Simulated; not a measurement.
# Fe8Ge8Pr4, PBE: a self-consistent calculation at fixed positions

Program: an electronic-structure code (development build), plane waves with its own PAW datasets. The cell is a slab in vacuum. It was generated, and needn't be a real material.

## Input

Lengths are in Å, energies in eV and positions fractional. Keys for the starting density, mixing and convergence are left out.

```yaml
crystal:
  lattice:
    - [4.060315, 0.0, 0.0]
    - [0.024026, 3.92372, 0.0]
    - [0.0, 0.0, 31.716814]
  atoms:
    - { symbol: Fe, position: [0.114985, 0.492214, 0.067469] }
    - { symbol: Fe, position: [0.584193, 0.912882, 0.221151] }
    - { symbol: Fe, position: [0.057123, 0.382682, 0.394599] }
    - { symbol: Fe, position: [0.678442, 0.85297, 0.555577] }
    - { symbol: Fe, position: [0.605642, 0.954702, 0.06302] }
    - { symbol: Fe, position: [0.112807, 0.419141, 0.236491] }
    - { symbol: Fe, position: [0.578891, 0.925877, 0.38448] }
    - { symbol: Fe, position: [0.087274, 0.315896, 0.564476] }
    - { symbol: Ge, position: [0.51748, 0.564704, 0.019005] }
    - { symbol: Ge, position: [0.086048, 0.910133, 0.179122] }
    - { symbol: Ge, position: [0.571306, 0.337418, 0.353387] }
    - { symbol: Ge, position: [0.105008, 0.944581, 0.516552] }
    - { symbol: Ge, position: [0.028624, 0.969032, 0.108409] }
    - { symbol: Ge, position: [0.554087, 0.419806, 0.267014] }
    - { symbol: Ge, position: [0.083301, 0.809175, 0.43796] }
    - { symbol: Ge, position: [0.578282, 0.378397, 0.592919] }
    - { symbol: Pr, position: [0.504589, 0.435497, 0.141928] }
    - { symbol: Pr, position: [0.030403, 0.827097, 0.308917] }
    - { symbol: Pr, position: [0.522932, 0.322551, 0.473163] }
    - { symbol: Pr, position: [0.116396, 0.86209, 0.633001] }
kpoints:
  mp_grid: { grid: [5, 5, 1], shift: [0.5, 0.0, 0.0] }
magnetization:
  spin_polarized: false
scf:
  occupations: { method: fermi_dirac }
  lower_state_search: "off"
hamiltonian:
  pseudopotentials: { kind: paw }
  xc: pbe
basis:
  ecutwfc: 420
```

## Result

- Free energy: -97938.1501 eV per cell, -4896.9075 eV per atom (its zero depends on the PAW datasets)
- Energy extrapolated to zero smearing: -97937.1484 eV per cell
- Valence electrons: 292
- k-points at the start of the run: 13
- Spin: not polarised

Electrons near each atom are the smooth valence density's integral over a sphere (radii in Å: Fe 1.40, Ge 1.40, Pr 1.40). The spheres may overlap, only waves up to 11 Å⁻¹ are summed, and the values aren't ionic charges.

| Atom | Electrons |
|---|---|
| Fe 1 | 15.82 |
| Fe 2 | 15.74 |
| Fe 3 | 15.94 |
| Fe 4 | 16.14 |
| Fe 5 | 15.92 |
| Fe 6 | 16.03 |
| Fe 7 | 16.26 |
| Fe 8 | 16.34 |
| Ge 9 | 13.10 |
| Ge 10 | 13.37 |
| Ge 11 | 13.98 |
| Ge 12 | 13.66 |
| Ge 13 | 13.61 |
| Ge 14 | 13.62 |
| Ge 15 | 13.34 |
| Ge 16 | 13.58 |
| Pr 17 | 10.54 |
| Pr 18 | 10.48 |
| Pr 19 | 10.55 |
| Pr 20 | 10.48 |

Long-wave Fourier components of the smooth valence density, as its integral over the cell times exp(-iG·r), in electrons:

| h k l | d, Å | Re | Im |
|---|---|---|---|
| 0 0 1 | 31.717 | -56.2 | -112 |
| 0 0 2 | 15.858 | 37.8 | -51.1 |
| 0 0 3 | 10.572 | -5.98 | 0.70 |
| 0 0 4 | 7.929 | -13.6 | -44.3 |
| 0 0 5 | 6.343 | 35.8 | -12.3 |
| 0 0 6 | 5.286 | -52.3 | -48.9 |
| 0 0 7 | 4.531 | -11.9 | 20.2 |
| 1 0 0 | 4.060 | -0.24 | -6.44 |
| 1 0 1 | 4.027 | -15.2 | 2.91 |
| 1 0 -1 | 4.027 | -9.49 | -5.66 |
| 0 0 8 | 3.965 | -1.75 | 1.42 |
| 1 0 2 | 3.933 | -3.96 | -11.0 |
| 1 0 -2 | 3.933 | 10.8 | 10.0 |
| 0 1 0 | 3.924 | 2.94 | 5.68 |

This state isn't known to be the ground state.
